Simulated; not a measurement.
# Zn4F8, PBE: a self-consistent calculation at fixed positions

Program: an electronic-structure code (development build), plane waves with its own PAW datasets. The cell is strained, with displaced atoms. It was generated, and needn't be a real material.

## Input

Lengths are in Å, energies in eV and positions fractional. Keys for the starting density, mixing and convergence are left out.

```yaml
crystal:
  lattice:
    - [4.637033, -0.049761, -0.009175]
    - [-0.055874, 4.719094, 3.168685]
    - [0.043649, -4.567377, 2.940956]
  atoms:
    - { symbol: Zn, position: [0.018844, 0.022729, 0.016917] }
    - { symbol: Zn, position: [0.987423, 0.483538, 0.491018] }
    - { symbol: Zn, position: [0.465694, 0.503946, 0.990804] }
    - { symbol: Zn, position: [0.500935, 0.022177, 0.518901] }
    - { symbol: F, position: [0.322871, 0.655981, 0.338663] }
    - { symbol: F, position: [0.26802, 0.142019, 0.821147] }
    - { symbol: F, position: [0.200981, 0.160959, 0.357171] }
    - { symbol: F, position: [0.227152, 0.619124, 0.824449] }
    - { symbol: F, position: [0.687732, 0.820081, 0.113384] }
    - { symbol: F, position: [0.684956, 0.332999, 0.64684] }
    - { symbol: F, position: [0.793562, 0.343911, 0.125568] }
    - { symbol: F, position: [0.775839, 0.848319, 0.650685] }
kpoints:
  mp_grid: { grid: [4, 4, 4], shift: [0.5, 0.0, 0.5] }
magnetization:
  spin_polarized: false
scf:
  occupations: { method: fermi_dirac }
  lower_state_search: "off"
hamiltonian:
  pseudopotentials: { kind: paw }
  xc: pbe
basis:
  ecutwfc: 420
```

## Result

- Free energy: -19746.1995 eV per cell, -1645.5166 eV per atom (its zero depends on the PAW datasets)
- Energy extrapolated to zero smearing: -19746.1995 eV per cell
- Valence electrons: 104
- k-points at the start of the run: 32
- Spin: not polarised

Electrons near each atom are the smooth valence density's integral over a sphere (radii in Å: Zn 1.40, F 0.96). The spheres may overlap, only waves up to 11 Å⁻¹ are summed, and the values aren't ionic charges.

| Atom | Electrons |
|---|---|
| Zn 1 | 11.78 |
| Zn 2 | 11.55 |
| Zn 3 | 12.55 |
| Zn 4 | 12.21 |
| F 5 | 6.76 |
| F 6 | 6.81 |
| F 7 | 6.77 |
| F 8 | 6.81 |
| F 9 | 6.74 |
| F 10 | 6.80 |
| F 11 | 6.74 |
| F 12 | 6.73 |

Long-wave Fourier components of the smooth valence density, as its integral over the cell times exp(-iG·r), in electrons:

| h k l | d, Å | Re | Im |
|---|---|---|---|
| 0 1 0 | 5.219 | -1.34 | -4.20 |
| 0 0 1 | 4.988 | 0.06 | 2.79 |
| 0 1 -1 | 4.638 | -2.39 | 1.39 |
| 1 0 0 | 4.636 | -2.82 | -2.64 |
| 1 -1 0 | 3.492 | 2.30 | 4.99 |
| 1 1 0 | 3.441 | -0.21 | -3.60 |
| 1 0 1 | 3.411 | 0.93 | -3.90 |
| 1 0 -1 | 3.381 | 0.50 | 1.66 |
| 1 -1 1 | 3.314 | 37.2 | 4.20 |
| 1 1 -1 | 3.245 | 40.2 | 0.02 |
| 0 1 1 | 3.052 | -0.30 | 3.17 |
| 0 2 -1 | 2.815 | 0.93 | -3.42 |
| 0 1 -2 | 2.705 | 0.25 | 2.74 |
| 0 2 0 | 2.609 | 16.2 | -4.61 |

This state isn't known to be the ground state.
